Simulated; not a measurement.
# Nb2H4, LDA: a self-consistent calculation at fixed positions

Program: an electronic-structure code (development build), plane waves with its own PAW datasets. The cell is strained, with displaced atoms. It was generated, and needn't be a real material.

## Input

Lengths are in Å, energies in eV and positions fractional. Keys for the starting density, mixing and convergence are left out.

```yaml
crystal:
  lattice:
    - [-2.295052, 0.02222, 2.304356]
    - [2.275599, -0.002206, 2.284903]
    - [-0.024427, 4.568222, 0.020014]
  atoms:
    - { symbol: Nb, position: [0.98285, 0.992979, 0.992916], spin: 1, spin_axis: [0.4194, 0.84954, 0.31997] }
    - { symbol: Nb, position: [0.544087, 0.53755, 0.548585], spin: 1, spin_axis: [-0.17188, 0.3479, 0.92164] }
    - { symbol: H, position: [0.986603, 0.514516, 0.244841] }
    - { symbol: H, position: [0.524326, 0.941318, 0.764206] }
    - { symbol: H, position: [0.035685, 0.499592, 0.768942] }
    - { symbol: H, position: [0.505986, 0.951354, 0.251386] }
kpoints:
  mp_grid: { grid: [6, 6, 4], shift: [0.5, 0.0, 0.5] }
magnetization:
  noncollinear: true
  spin_orbit: false
scf:
  occupations: { method: fermi_dirac }
hamiltonian:
  pseudopotentials: { kind: paw }
  xc: lda
basis:
  ecutwfc: 420
```

## Result

- Free energy: -8948.8380 eV per cell, -1491.4730 eV per atom (its zero depends on the PAW datasets)
- Energy extrapolated to zero smearing: -8948.7989 eV per cell
- Valence electrons: 30
- k-points at the start of the run: 72
- Spin: spinor wavefunctions, with every site's spin moment under 0.01 μB

Electrons near each atom are the smooth valence density's integral over a sphere (radii in Å: Nb 1.40, H 0.66). The spheres may overlap, only waves up to 11 Å⁻¹ are summed, and the values aren't ionic charges.

| Atom | Electrons |
|---|---|
| Nb 1 | 11.61 |
| Nb 2 | 11.65 |
| H 3 | 0.70 |
| H 4 | 0.83 |
| H 5 | 0.78 |
| H 6 | 0.71 |

Long-wave Fourier components of the smooth valence density, as its integral over the cell times exp(-iG·r), in electrons:

| h k l | d, Å | Re | Im |
|---|---|---|---|
| 0 0 1 | 4.568 | 0.63 | 3.36 |
| 1 0 0 | 3.252 | 0.22 | 2.92 |
| 0 1 0 | 3.225 | 0.14 | 2.63 |
| 1 0 1 | 2.667 | 10.8 | -2.36 |
| 0 1 -1 | 2.636 | 11.5 | 0.42 |
| 0 1 1 | 2.633 | 10.6 | -2.46 |
| 1 0 -1 | 2.632 | 11.5 | 0.55 |
| 1 1 0 | 2.295 | 6.76 | -1.76 |
| 1 -1 0 | 2.285 | 7.47 | 0.59 |
| 0 0 2 | 2.284 | 6.46 | -2.11 |
| 1 1 1 | 2.058 | 0.93 | 3.61 |
| 1 -1 1 | 2.053 | -0.17 | 1.80 |
| 1 1 -1 | 2.043 | 0.06 | 1.25 |
| 1 -1 -1 | 2.035 | 0.30 | -0.93 |

This state isn't known to be the ground state.
